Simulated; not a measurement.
# Na15F16, r2SCAN: a self-consistent calculation at fixed positions

Program: an electronic-structure code (development build), plane waves with its own PAW datasets. The cell is a crystal's, with a point defect. It was generated, and needn't be a real material.

## Input

Lengths are in Å, energies in eV and positions fractional. Keys for the starting density, mixing and convergence are left out.

```yaml
crystal:
  lattice:
    - [-4.59384009, 4.59384009, 4.59384009]
    - [4.59384009, -4.59384009, 4.59384009]
    - [4.59384009, 4.59384009, -4.59384009]
  atoms:
    - { symbol: Na, position: [0.0, 0.25, 0.75] }
    - { symbol: Na, position: [0.0, 0.5, 0.5] }
    - { symbol: Na, position: [0.0, 0.75, 0.25] }
    - { symbol: Na, position: [0.25, 0.0, 0.75] }
    - { symbol: Na, position: [0.25, 0.25, 0.5] }
    - { symbol: Na, position: [0.25, 0.5, 0.25] }
    - { symbol: Na, position: [0.25, 0.75, 0.0] }
    - { symbol: Na, position: [0.5, 0.0, 0.5] }
    - { symbol: Na, position: [0.5, 0.25, 0.25] }
    - { symbol: Na, position: [0.5, 0.5, 0.0] }
    - { symbol: Na, position: [0.5, 0.75, 0.75] }
    - { symbol: Na, position: [0.75, 0.0, 0.25] }
    - { symbol: Na, position: [0.75, 0.25, 0.0] }
    - { symbol: Na, position: [0.75, 0.5, 0.75] }
    - { symbol: Na, position: [0.75, 0.75, 0.5] }
    - { symbol: F, position: [0.5, 0.5, 0.5] }
    - { symbol: F, position: [0.5, 0.75, 0.25] }
    - { symbol: F, position: [0.5, 0.0, 0.0] }
    - { symbol: F, position: [0.5, 0.25, 0.75] }
    - { symbol: F, position: [0.75, 0.5, 0.25] }
    - { symbol: F, position: [0.74242861, 0.74242861, 0.0], spin: 0.1667 }
    - { symbol: F, position: [0.74242861, 0.0, 0.74242861], spin: 0.1667 }
    - { symbol: F, position: [0.75, 0.25, 0.5] }
    - { symbol: F, position: [0.0, 0.5, 0.0] }
    - { symbol: F, position: [0.0, 0.74242861, 0.74242861], spin: 0.1667 }
    - { symbol: F, position: [0.0, 0.0, 0.5] }
    - { symbol: F, position: [0.0, 0.25757139, 0.25757139], spin: 0.1667 }
    - { symbol: F, position: [0.25, 0.5, 0.75] }
    - { symbol: F, position: [0.25, 0.75, 0.5] }
    - { symbol: F, position: [0.25757139, 0.0, 0.25757139], spin: 0.1667 }
    - { symbol: F, position: [0.25757139, 0.25757139, 0.0], spin: 0.1667 }
kpoints:
  mp_grid: { grid: [3, 3, 3], shift: [0.0, 0.0, 0.0] }
magnetization:
  spin_polarized: true
scf:
  occupations: { method: fermi_dirac, width: 0.0902 }
hamiltonian:
  pseudopotentials: { kind: paw }
  xc: r2scan
basis:
  ecutwfc: 500
```

## Result

- Free energy: -35326.5367 eV per cell, -1139.5657 eV per atom (its zero depends on the PAW datasets)
- Energy extrapolated to zero smearing: -35326.3882 eV per cell
- Valence electrons: 247
- k-points at the start of the run: 4
- Spin: collinear

Electrons near each atom are the smooth valence density's integral over a sphere (radii in Å: Na 1.40, F 0.96). The spheres may overlap, only waves up to 11 Å⁻¹ are summed, and the values aren't ionic charges. The spin moments are the program's own, from other spheres that don't overlap.

| Atom | Electrons | Spin moment, μB |
|---|---|---|
| Na 1 | 8.46 | 0.00 |
| Na 2 | 8.52 | 0.00 |
| Na 3 | 8.46 | 0.00 |
| Na 4 | 8.46 | 0.00 |
| Na 5 | 8.46 | 0.00 |
| Na 6 | 8.46 | 0.00 |
| Na 7 | 8.46 | 0.00 |
| Na 8 | 8.52 | 0.00 |
| Na 9 | 8.46 | 0.00 |
| Na 10 | 8.52 | 0.00 |
| Na 11 | 8.46 | 0.00 |
| Na 12 | 8.46 | 0.00 |
| Na 13 | 8.46 | 0.00 |
| Na 14 | 8.46 | 0.00 |
| Na 15 | 8.46 | 0.00 |
| F 16 | 6.75 | 0.01 |
| F 17 | 6.75 | 0.02 |
| F 18 | 6.75 | 0.01 |
| F 19 | 6.75 | 0.02 |
| F 20 | 6.75 | 0.02 |
| F 21 | 6.70 | 0.11 |
| F 22 | 6.70 | 0.11 |
| F 23 | 6.75 | 0.02 |
| F 24 | 6.75 | 0.01 |
| F 25 | 6.70 | 0.11 |
| F 26 | 6.75 | 0.01 |
| F 27 | 6.70 | 0.11 |
| F 28 | 6.75 | 0.02 |
| F 29 | 6.75 | 0.02 |
| F 30 | 6.70 | 0.11 |
| F 31 | 6.70 | 0.11 |

Long-wave Fourier components of the smooth valence density, as its integral over the cell times exp(-iG·r), in electrons:

| h k l | d, Å | Re | Im |
|---|---|---|---|
| 0 0 1 | 6.497 | -9.43 | 0.00 |
| 0 1 0 | 6.497 | -9.43 | 0.00 |
| 0 1 -1 | 6.497 | -9.43 | 0.00 |
| 1 0 0 | 6.497 | -9.43 | 0.00 |
| 1 0 -1 | 6.497 | -9.43 | 0.00 |
| 1 -1 0 | 6.497 | -9.43 | 0.00 |
| 1 1 -1 | 4.594 | -7.57 | 0.00 |
| 1 -1 1 | 4.594 | -7.57 | 0.00 |
| 1 -1 -1 | 4.594 | -7.57 | 0.00 |
| 0 1 1 | 3.751 | -8.26 | 0.00 |
| 0 1 -2 | 3.751 | -8.26 | 0.00 |
| 0 2 -1 | 3.751 | -8.26 | 0.00 |
| 1 0 1 | 3.751 | -8.26 | 0.00 |
| 1 0 -2 | 3.751 | -8.26 | 0.00 |

This state isn't known to be the ground state.
